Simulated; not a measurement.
# Mg4Tb3, r2SCAN: a self-consistent calculation at fixed positions

Program: an electronic-structure code (development build), plane waves with its own PAW datasets. The cell is a crystal's, with a point defect. It was generated, and needn't be a real material.

## Input

Lengths are in Å, energies in eV and positions fractional. Keys for the starting density, mixing and convergence are left out.

```yaml
crystal:
  lattice:
    - [3.543113, 3.677179, -3.576028]
    - [-3.56859, 3.63006, 3.503432]
    - [3.549072, -0.049037, 3.53295]
  atoms:
    - { symbol: Mg, position: [0.02057, 0.967572, 0.951424] }
    - { symbol: Mg, position: [0.524073, 0.448708, 0.082004] }
    - { symbol: Mg, position: [0.769766, 0.331254, 0.459239] }
    - { symbol: Mg, position: [0.265989, 0.733008, 0.487969] }
    - { symbol: Tb, position: [0.30142, 0.248391, 0.578724] }
    - { symbol: Tb, position: [0.718407, 0.817405, 0.505579] }
    - { symbol: Tb, position: [0.981004, 0.51979, 0.974406] }
kpoints:
  mp_grid: { grid: [3, 3, 4], shift: [0.0, 0.5, 0.0] }
magnetization:
  spin_polarized: false
scf:
  occupations: { method: fermi_dirac }
  lower_state_search: standard
hamiltonian:
  pseudopotentials: { kind: paw }
  xc: r2scan
basis:
  ecutwfc: 500
```

## Result

- Free energy: -37555.4407 eV per cell, -5365.0630 eV per atom (its zero depends on the PAW datasets)
- Energy extrapolated to zero smearing: -37555.1837 eV per cell
- Valence electrons: 97
- k-points at the start of the run: 19
- Spin: not polarised

Electrons near each atom are the smooth valence density's integral over a sphere (radii in Å: Mg 1.40, Tb 1.40). The spheres may overlap, only waves up to 11 Å⁻¹ are summed, and the values aren't ionic charges.

| Atom | Electrons |
|---|---|
| Mg 1 | 9.09 |
| Mg 2 | 9.12 |
| Mg 3 | 9.16 |
| Mg 4 | 9.06 |
| Tb 5 | 16.89 |
| Tb 6 | 16.86 |
| Tb 7 | 16.94 |

Long-wave Fourier components of the smooth valence density, as its integral over the cell times exp(-iG·r), in electrons:

| h k l | d, Å | Re | Im |
|---|---|---|---|
| 1 0 0 | 5.933 | 8.00 | 2.67 |
| 0 1 0 | 5.880 | -14.4 | 0.65 |
| 1 -1 0 | 5.017 | 11.6 | -8.03 |
| 0 0 1 | 5.007 | -14.9 | 5.89 |
| 1 0 -1 | 3.851 | 12.6 | -6.10 |
| 0 1 -1 | 3.847 | -16.4 | -5.71 |
| 1 0 1 | 3.802 | 27.8 | 6.04 |
| 0 1 1 | 3.778 | -10.5 | 4.61 |
| 1 1 0 | 3.653 | -9.42 | 4.37 |
| 1 -1 1 | 3.552 | -6.14 | -5.74 |
| 1 -1 -1 | 3.536 | -7.39 | -16.4 |
| 2 -1 0 | 3.052 | -21.8 | -4.53 |
| 1 -2 0 | 3.030 | 33.5 | 13.0 |
| 1 1 -1 | 2.979 | 11.9 | 10.4 |

This state isn't known to be the ground state.
